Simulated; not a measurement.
# CdHgS2, B3LYP: a self-consistent calculation at fixed positions

Program: an electronic-structure code (development build), plane waves with its own PAW datasets. The cell is a known structure type with other elements put in, at an estimated volume. It was generated, and needn't be a real material.

## Input

Lengths are in Å, energies in eV and positions fractional. Keys for the starting density, mixing and convergence are left out.

```yaml
crystal:
  lattice:
    - [1.780167, 3.083337, 0.0]
    - [-1.780167, 3.083337, 0.0]
    - [0.0, 0.0, 6.651817]
  atoms:
    - { symbol: Cd, position: [0.0, 0.0, 0.0] }
    - { symbol: Hg, position: [0.0, 0.0, 0.5] }
    - { symbol: S, position: [0.3333, 0.3334, 0.245] }
    - { symbol: S, position: [0.6667, 0.6666, 0.755] }
kpoints:
  mp_grid: { grid: [4, 4, 2], shift: [0, 0, 0] }
magnetization:
  spin_polarized: false
scf:
  occupations: { method: fermi_dirac }
hamiltonian:
  pseudopotentials: { kind: paw }
  xc: b3lyp
basis:
  ecutwfc: 420
```

## Result

The hybrid ran on the mesh above. Its free energy and density were then corrected to a 6×6×3 mesh, by adding the change that a BLYP run showed between the two meshes.

- Free energy: -23910.2182 eV per cell, -5977.5546 eV per atom (its zero depends on the PAW datasets)
- Valence electrons: 52
- k-points at the start of the run: 14
- Spin: not polarised

Electrons near each atom are the smooth valence density's integral over a sphere (radii in Å: Cd 1.40, Hg 1.40, S 1.32). The spheres may overlap, only waves up to 11 Å⁻¹ are summed, and the values aren't ionic charges.

| Atom | Electrons |
|---|---|
| Cd 1 | 18.79 |
| Hg 2 | 18.58 |
| S 3 | 5.48 |
| S 4 | 5.48 |

Long-wave Fourier components of the smooth valence density, as its integral over the cell times exp(-iG·r), in electrons:

| h k l | d, Å | Re | Im |
|---|---|---|---|
| 0 0 1 | 6.652 | 0.57 | 0.00 |
| 0 0 2 | 3.326 | 21.4 | 0.00 |
| 0 1 0 | 3.083 | 23.7 | 0.00 |
| 1 0 0 | 3.083 | 23.7 | 0.00 |
| 1 1 0 | 3.083 | 23.7 | 0.00 |
| 0 1 1 | 2.797 | -3.09 | 0.00 |
| 0 1 -1 | 2.797 | 5.04 | 0.00 |
| 1 0 1 | 2.797 | -3.09 | 0.00 |
| 1 0 -1 | 2.797 | 5.04 | 0.00 |
| 1 1 1 | 2.797 | 5.04 | 0.00 |
| 1 1 -1 | 2.797 | -3.09 | 0.00 |
| 0 1 2 | 2.261 | 21.2 | 0.00 |
| 0 1 -2 | 2.261 | 21.5 | 0.00 |
| 1 0 2 | 2.261 | 21.2 | 0.00 |

This state isn't known to be the ground state.
